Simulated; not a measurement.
# Si2O6Na4, PBE: a self-consistent calculation at fixed positions

Program: an electronic-structure code (development build), plane waves with its own PAW datasets. The cell matches entry 2310858 of the Crystallography Open Database, at 0.987 times its volume per atom.

## Input

Lengths are in Å, energies in eV and positions fractional. Keys for the starting density, mixing and convergence are left out.

```yaml
crystal:
  lattice:
    - [0.0, 5.993788, 0.0]
    - [5.192293, -2.996894, 0.0]
    - [0.0, 0.0, -4.789056]
  atoms:
    - { symbol: Si, position: [0.166, 0.0, 0.437] }
    - { symbol: Si, position: [0.834, 0.0, 0.937] }
    - { symbol: O, position: [0.416, 0.26, 0.5] }
    - { symbol: O, position: [0.584, 0.74, 0.0] }
    - { symbol: O, position: [0.156, 0.74, 0.5] }
    - { symbol: O, position: [0.844, 0.26, 0.0] }
    - { symbol: Na, position: [0.505, 0.332, 0.0] }
    - { symbol: Na, position: [0.495, 0.668, 0.5] }
    - { symbol: Na, position: [0.173, 0.668, 0.0] }
    - { symbol: Na, position: [0.827, 0.332, 0.5] }
    - { symbol: O, position: [0.077, 0.0, 0.105] }
    - { symbol: O, position: [0.923, 0.0, 0.605] }
kpoints:
  mp_grid: { grid: [4, 4, 4], shift: [0.0, 0.0, 0.5] }
magnetization:
  spin_polarized: false
scf:
  occupations: { method: fermi_dirac }
  lower_state_search: "off"
hamiltonian:
  pseudopotentials: { kind: paw }
  xc: pbe
basis:
  ecutwfc: 420
```

## Result

- Free energy: -10634.6651 eV per cell, -886.2221 eV per atom (its zero depends on the PAW datasets)
- Energy extrapolated to zero smearing: -10634.6651 eV per cell
- Valence electrons: 80
- k-points at the start of the run: 14
- Spin: not polarised

Electrons near each atom are the smooth valence density's integral over a sphere (radii in Å: Si 1.40, O 0.95, Na 1.40). The spheres may overlap, only waves up to 11 Å⁻¹ are summed, and the values aren't ionic charges.

| Atom | Electrons |
|---|---|
| Si 1 | 7.64 |
| Si 2 | 7.64 |
| O 3 | 5.87 |
| O 4 | 5.87 |
| O 5 | 5.87 |
| O 6 | 5.87 |
| Na 7 | 8.47 |
| Na 8 | 8.47 |
| Na 9 | 8.47 |
| Na 10 | 8.47 |
| O 11 | 5.96 |
| O 12 | 5.96 |

Long-wave Fourier components of the smooth valence density, as its integral over the cell times exp(-iG·r), in electrons:

| h k l | d, Å | Re | Im |
|---|---|---|---|
| 0 1 0 | 5.192 | -1.04 | 0.00 |
| 1 0 0 | 5.191 | 0.36 | 0.00 |
| 1 -1 0 | 5.191 | 0.36 | 0.00 |
| 1 0 1 | 3.520 | -3.73 | -0.12 |
| 1 0 -1 | 3.520 | 3.73 | -0.12 |
| 1 -1 1 | 3.520 | -3.73 | -0.12 |
| 1 -1 -1 | 3.520 | 3.73 | -0.12 |
| 1 1 0 | 2.998 | 26.4 | 0.00 |
| 1 -2 0 | 2.998 | 26.4 | 0.00 |
| 2 -1 0 | 2.997 | -24.1 | 0.00 |
| 0 2 0 | 2.596 | -20.2 | 0.00 |
| 2 0 0 | 2.596 | 10.5 | 0.00 |
| 2 -2 0 | 2.596 | 10.5 | 0.00 |
| 1 1 1 | 2.541 | -2.59 | 6.71 |

This state isn't known to be the ground state.
